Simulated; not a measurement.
# P2Cu3K2Au, PBE: a self-consistent calculation at fixed positions

Program: an electronic-structure code (development build), plane waves with its own PAW datasets. The cell is a crystal's, with a point defect. It was generated, and needn't be a real material.

## Input

Lengths are in Å, energies in eV and positions fractional. Keys for the starting density, mixing and convergence are left out.

```yaml
crystal:
  lattice:
    - [2.891157, 4.866899, -0.024645]
    - [-2.683809, 4.747186, -0.064332]
    - [-0.023022, -3.264358, 6.702284]
  atoms:
    - { symbol: P, position: [0.735815, 0.729165, 0.227787] }
    - { symbol: P, position: [0.253173, 0.273654, 0.780596] }
    - { symbol: Cu, position: [0.519652, 0.517869, 0.014309] }
    - { symbol: Cu, position: [0.003692, 0.483652, 0.004359] }
    - { symbol: Cu, position: [0.486393, 0.02433, 0.009302] }
    - { symbol: K, position: [0.506116, 0.504005, 0.50298] }
    - { symbol: Au, position: [0.105938, 0.079775, 0.281009] }
    - { symbol: K, position: [0.890627, 0.905137, 0.722545] }
kpoints:
  mp_grid: { grid: [4, 4, 3], shift: [0.0, 0.5, 0.5] }
magnetization:
  spin_polarized: false
scf:
  occupations: { method: gaussian, width: 0.0658 }
  lower_state_search: "off"
hamiltonian:
  pseudopotentials: { kind: paw }
  xc: pbe
basis:
  ecutwfc: 420
```

## Result

- Free energy: -37612.0526 eV per cell, -4701.5066 eV per atom (its zero depends on the PAW datasets)
- Energy extrapolated to zero smearing: -37612.0520 eV per cell
- Valence electrons: 104
- k-points at the start of the run: 24
- Spin: not polarised

Electrons near each atom are the smooth valence density's integral over a sphere (radii in Å: P 1.39, Cu 1.40, K 1.40, Au 1.40). The spheres may overlap, only waves up to 11 Å⁻¹ are summed, and the values aren't ionic charges.

| Atom | Electrons |
|---|---|
| P 1 | 4.95 |
| P 2 | 4.73 |
| Cu 3 | 18.90 |
| Cu 4 | 18.67 |
| Cu 5 | 18.64 |
| K 6 | 7.85 |
| Au 7 | 17.57 |
| K 8 | 7.87 |

Long-wave Fourier components of the smooth valence density, as its integral over the cell times exp(-iG·r), in electrons:

| h k l | d, Å | Re | Im |
|---|---|---|---|
| 0 0 1 | 6.671 | 42.5 | -12.2 |
| 1 0 0 | 4.774 | -6.34 | -4.85 |
| 1 1 -1 | 4.690 | -4.63 | 1.99 |
| 0 1 0 | 4.582 | -5.35 | -5.86 |
| 1 0 -1 | 4.404 | -6.19 | 5.42 |
| 0 1 -1 | 4.313 | -9.09 | 4.80 |
| 1 1 0 | 4.299 | -8.89 | -12.1 |
| 1 0 1 | 3.511 | -19.1 | -3.12 |
| 1 1 -2 | 3.498 | -17.7 | 1.21 |
| 0 1 1 | 3.401 | -17.6 | -7.64 |
| 0 0 2 | 3.336 | 29.5 | -2.15 |
| 1 0 -2 | 3.098 | -37.1 | -1.81 |
| 0 1 -2 | 3.089 | -37.3 | -3.83 |
| 1 1 1 | 3.047 | -38.4 | -5.21 |

This state isn't known to be the ground state.
